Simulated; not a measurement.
# Cr4N4, PBEsol +U with spin-orbit coupling: a self-consistent calculation at fixed positions

Program: an electronic-structure code (development build), plane waves with its own PAW datasets. The cell is a known structure type with other elements put in, at an estimated volume. It was generated, and needn't be a real material.

## Input

Lengths are in Å, energies in eV and positions fractional. Keys for the starting density, mixing and convergence are left out.

```yaml
crystal:
  lattice:
    - [0.0, 5.159064, 0.0]
    - [2.978588, 0.0, 0.0]
    - [0.0, 0.0, 4.838801]
  atoms:
    - { symbol: Cr, position: [0.33335, 0.99995, 0.0], spin: 3, spin_axis: [0.0, 1.0, 0.0] }
    - { symbol: Cr, position: [0.83335, 0.49995, 0.0], spin: 3, spin_axis: [0.0, 1.0, 0.0] }
    - { symbol: Cr, position: [0.16665, 0.49995, 0.5], spin: 3, spin_axis: [0.0, 1.0, 0.0] }
    - { symbol: Cr, position: [0.66665, 0.99995, 0.5], spin: 3, spin_axis: [0.0, 1.0, 0.0] }
    - { symbol: "N", position: [0.33335, 0.99995, 0.375] }
    - { symbol: "N", position: [0.83335, 0.49995, 0.375] }
    - { symbol: "N", position: [0.16665, 0.49995, 0.875] }
    - { symbol: "N", position: [0.66665, 0.99995, 0.875] }
kpoints:
  mp_grid: { grid: [4, 6, 4], shift: [0.5, 0.5, 0.5] }
magnetization:
  noncollinear: true
  spin_orbit: true
scf:
  occupations: { method: gaussian, width: 0.0906 }
hamiltonian:
  pseudopotentials: { kind: paw_fr }
  xc: pbesol
  hubbard:
    projectors: all-electron-ortho-atomic
    sites: [{ species: Cr, l: d, u: 7.1, j: 0.68 }]
basis:
  ecutwfc: 420
```

## Result

- Free energy: -14892.5996 eV per cell, -1861.5749 eV per atom (its zero depends on the PAW datasets)
- Energy extrapolated to zero smearing: -14892.5939 eV per cell
- Valence electrons: 76
- k-points at the start of the run: 24
- Spin: spinor wavefunctions
- Total spin moment of the cell: about (0.0, 12.0, 0.0) μB

Electrons near each atom are the smooth valence density's integral over a sphere (radii in Å: Cr 1.40, N 1.02). The spheres may overlap, only waves up to 11 Å⁻¹ are summed, and the values aren't ionic charges. The spin moments are the program's own, under a smooth weight round each atom that overlaps its neighbours', so an atom can show some of a neighbour's spin and they needn't add up to the total.

| Atom | Electrons | Spin moment (x, y, z), μB |
|---|---|---|
| Cr 1 | 15.08 | 0.00, 2.81, 0.00 |
| Cr 2 | 15.08 | 0.00, 2.81, 0.00 |
| Cr 3 | 15.08 | 0.00, 2.81, 0.00 |
| Cr 4 | 15.08 | 0.00, 2.81, 0.00 |
| N 5 | 5.34 | 0.00, 0.66, 0.00 |
| N 6 | 5.34 | 0.00, 0.66, 0.00 |
| N 7 | 5.34 | 0.00, 0.66, 0.00 |
| N 8 | 5.34 | 0.00, 0.66, 0.00 |

Eigenvalues of the Hubbard occupation matrices (spin and orbital together):

- Cr 1 3d: 0.08 0.08 0.17 0.17 0.18 0.69 0.71 0.72 0.95 0.95
- Cr 2 3d: 0.08 0.08 0.17 0.17 0.18 0.69 0.71 0.72 0.95 0.95
- Cr 3 3d: 0.08 0.08 0.17 0.17 0.18 0.69 0.71 0.72 0.95 0.95
- Cr 4 3d: 0.08 0.08 0.17 0.17 0.18 0.69 0.71 0.72 0.95 0.95

Long-wave Fourier components of the smooth valence density, as the integral over the cell of the density times exp(-iG·r), in electrons:

| h k l | d, Å | Re | Im |
|---|---|---|---|
| 1 1 0 | 2.579 | -23.0 | -0.01 |
| 1 -1 0 | 2.579 | -23.0 | 0.01 |
| 2 0 0 | 2.579 | -23.0 | 0.00 |
| 0 0 2 | 2.419 | 32.0 | 11.4 |
| 1 1 1 | 2.276 | -6.41 | -19.9 |
| 1 1 -1 | 2.276 | 6.42 | -19.9 |
| 1 -1 1 | 2.276 | -6.42 | -19.9 |
| 1 -1 -1 | 2.276 | 6.41 | -19.9 |
| 2 0 1 | 2.276 | 6.41 | 19.9 |
| 2 0 -1 | 2.276 | -6.41 | 19.9 |
| 1 1 2 | 1.765 | -11.5 | -3.24 |
| 1 1 -2 | 1.765 | -11.6 | 3.24 |
| 1 -1 2 | 1.765 | -11.6 | -3.24 |
| 1 -1 -2 | 1.765 | -11.5 | 3.24 |

This state isn't known to be the ground state.
